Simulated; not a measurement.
# InHo, PBE0: a self-consistent calculation at fixed positions

Program: an electronic-structure code (development build), plane waves with its own PAW datasets. The cell is a known structure type with other elements put in, at an estimated volume. It was generated, and needn't be a real material.

## Input

Lengths are in Å, energies in eV and positions fractional. Keys for the starting density, mixing and convergence are left out.

```yaml
crystal:
  lattice:
    - [3.856711, 0.0, 0.0]
    - [0.0, 3.856711, 0.0]
    - [0.0, 0.0, 3.856711]
  atoms:
    - { symbol: In, position: [0.5, 0.5, 0.5] }
    - { symbol: Ho, position: [0.0, 0.0, 0.0] }
kpoints:
  mp_grid: { grid: [3, 3, 3], shift: [0, 0, 0] }
magnetization:
  spin_polarized: false
scf:
  occupations: { method: fermi_dirac }
hamiltonian:
  pseudopotentials: { kind: paw }
  xc: pbe0
basis:
  ecutwfc: 420
```

## Result

The hybrid ran on the mesh above. Its free energy and density were then corrected to a 5×5×5 mesh, by adding the change that a PBE run showed between the two meshes.

- Free energy: -16915.2457 eV per cell, -8457.6229 eV per atom (its zero depends on the PAW datasets)
- Valence electrons: 34
- Spin: not polarised

Electrons near each atom are the smooth valence density's integral over a sphere (radii in Å: In 1.40, Ho 1.40). The spheres may overlap, only waves up to 11 Å⁻¹ are summed, and the values aren't ionic charges.

| Atom | Electrons |
|---|---|
| In 1 | 11.47 |
| Ho 2 | 18.72 |

Long-wave Fourier components of the smooth valence density, as its integral over the cell times exp(-iG·r), in electrons:

| h k l | d, Å | Re | Im |
|---|---|---|---|
| 0 0 1 | 3.857 | 6.36 | 0.00 |
| 0 1 0 | 3.857 | 6.36 | 0.00 |
| 1 0 0 | 3.857 | 6.36 | 0.00 |
| 0 1 1 | 2.727 | 19.4 | 0.00 |
| 0 1 -1 | 2.727 | 19.4 | 0.00 |
| 1 0 1 | 2.727 | 19.4 | 0.00 |
| 1 0 -1 | 2.727 | 19.4 | 0.00 |
| 1 1 0 | 2.727 | 19.4 | 0.00 |
| 1 -1 0 | 2.727 | 19.4 | 0.00 |
| 1 1 1 | 2.227 | 5.25 | 0.00 |
| 1 1 -1 | 2.227 | 5.25 | 0.00 |
| 1 -1 1 | 2.227 | 5.25 | 0.00 |
| 1 -1 -1 | 2.227 | 5.21 | 0.00 |
| 0 0 2 | 1.928 | 13.5 | 0.00 |

A later search on this cell and these settings reached a state 305 meV per atom lower, so the state above isn't the ground state.
